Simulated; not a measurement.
# Pt4Er2, r2SCAN: a self-consistent calculation at fixed positions

Program: an electronic-structure code (development build), plane waves with its own PAW datasets. The cell is a known structure type with other elements put in, then strained and with its atoms displaced. It was generated, and needn't be a real material.

## Input

Lengths are in Å, energies in eV and positions fractional. Keys for the starting density, mixing and convergence are left out.

```yaml
crystal:
  lattice:
    - [-0.017901, 3.821053, 3.898569]
    - [3.823946, 0.025186, 3.855482]
    - [3.862925, 3.816946, -0.013793]
  atoms:
    - { symbol: Pt, position: [0.606903, 0.62477, 0.622272] }
    - { symbol: Pt, position: [0.139513, 0.655924, 0.620592] }
    - { symbol: Pt, position: [0.648821, 0.643333, 0.124562] }
    - { symbol: Pt, position: [0.627003, 0.167647, 0.612486] }
    - { symbol: Er, position: [0.989579, 0.999084, 0.005925] }
    - { symbol: Er, position: [0.27445, 0.279206, 0.203969] }
kpoints:
  mp_grid: { grid: [4, 4, 4], shift: [0.5, 0.0, 0.0] }
magnetization:
  spin_polarized: false
scf:
  occupations: { method: gaussian, width: 0.2734 }
  lower_state_search: standard
hamiltonian:
  pseudopotentials: { kind: paw }
  xc: r2scan
basis:
  ecutwfc: 500
```

## Result

- Free energy: -74346.4454 eV per cell, -12391.0742 eV per atom (its zero depends on the PAW datasets)
- Energy extrapolated to zero smearing: -74345.9861 eV per cell
- Valence electrons: 116
- k-points at the start of the run: 32
- Spin: not polarised

Electrons near each atom are the smooth valence density's integral over a sphere (radii in Å: Pt 1.40, Er 1.40). The spheres may overlap, only waves up to 11 Å⁻¹ are summed, and the values aren't ionic charges.

| Atom | Electrons |
|---|---|
| Pt 1 | 17.27 |
| Pt 2 | 17.18 |
| Pt 3 | 17.16 |
| Pt 4 | 17.21 |
| Er 5 | 20.00 |
| Er 6 | 20.02 |

Long-wave Fourier components of the smooth valence density, as its integral over the cell times exp(-iG·r), in electrons:

| h k l | d, Å | Re | Im |
|---|---|---|---|
| 1 0 0 | 4.467 | -5.43 | 3.21 |
| 0 0 1 | 4.461 | 1.53 | 1.23 |
| 1 1 1 | 4.440 | -9.24 | 7.49 |
| 0 1 0 | 4.401 | -5.24 | 3.29 |
| 1 1 0 | 3.884 | 6.31 | 6.25 |
| 0 1 1 | 3.852 | 2.06 | -2.41 |
| 1 0 1 | 3.806 | 5.44 | -1.80 |
| 1 0 -1 | 2.755 | 26.0 | -1.68 |
| 2 1 1 | 2.729 | 26.6 | -6.44 |
| 1 1 2 | 2.715 | 26.7 | 0.86 |
| 1 2 1 | 2.715 | 26.1 | -7.32 |
| 0 1 -1 | 2.708 | 25.9 | -3.38 |
| 1 -1 0 | 2.700 | 27.2 | -1.53 |
| 2 1 0 | 2.349 | 30.0 | 21.7 |

This state isn't known to be the ground state.
